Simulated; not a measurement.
# Tm2Ga2, PBE: a self-consistent calculation at fixed positions

Program: an electronic-structure code (development build), plane waves with its own PAW datasets. The cell is disordered. It was generated, and needn't be a real material.

## Input

Lengths are in Å, energies in eV and positions fractional. Keys for the starting density, mixing and convergence are left out.

```yaml
crystal:
  lattice:
    - [5.022841, -0.315827, 1.149453]
    - [-0.16118, 5.029785, -0.198458]
    - [-0.147044, 0.145164, 4.70593]
  atoms:
    - { symbol: Tm, position: [0.575582, 0.924951, 0.778108] }
    - { symbol: Tm, position: [0.162867, 0.160113, 0.345065] }
    - { symbol: Ga, position: [0.976895, 0.527443, 0.846074] }
    - { symbol: Ga, position: [0.689696, 0.472274, 0.370105] }
kpoints:
  mp_grid: { grid: [4, 4, 4], shift: [0.5, 0.5, 0.5] }
magnetization:
  spin_polarized: false
scf:
  occupations: { method: fermi_dirac }
  lower_state_search: "off"
hamiltonian:
  pseudopotentials: { kind: paw }
  xc: pbe
basis:
  ecutwfc: 420
```

## Result

- Free energy: -33389.5178 eV per cell, -8347.3795 eV per atom (its zero depends on the PAW datasets)
- Energy extrapolated to zero smearing: -33389.1403 eV per cell
- Valence electrons: 72
- k-points at the start of the run: 32
- Spin: not polarised

Electrons near each atom are the smooth valence density's integral over a sphere (radii in Å: Tm 1.40, Ga 1.40). The spheres may overlap, only waves up to 11 Å⁻¹ are summed, and the values aren't ionic charges.

| Atom | Electrons |
|---|---|
| Tm 1 | 20.77 |
| Tm 2 | 20.80 |
| Ga 3 | 11.83 |
| Ga 4 | 11.90 |

Long-wave Fourier components of the smooth valence density, as its integral over the cell times exp(-iG·r), in electrons:

| h k l | d, Å | Re | Im |
|---|---|---|---|
| 1 0 0 | 5.042 | -0.24 | 4.33 |
| 0 1 0 | 5.010 | 5.69 | -7.66 |
| 0 0 1 | 4.624 | -8.70 | 4.06 |
| 1 0 1 | 3.786 | -14.3 | -7.74 |
| 1 -1 0 | 3.749 | -0.20 | 0.96 |
| 0 1 1 | 3.418 | -23.2 | 17.9 |
| 1 1 0 | 3.386 | -28.8 | -22.9 |
| 0 1 -1 | 3.378 | 20.5 | 5.01 |
| 1 0 -1 | 3.124 | 13.8 | 14.9 |
| 1 -1 1 | 3.122 | -34.3 | -24.1 |
| 1 1 1 | 2.928 | -24.4 | -7.19 |
| 1 -1 -1 | 2.740 | 0.33 | 35.4 |
| 1 1 -1 | 2.571 | 9.38 | 31.0 |
| 2 0 0 | 2.521 | 3.72 | -27.5 |

This state isn't known to be the ground state.
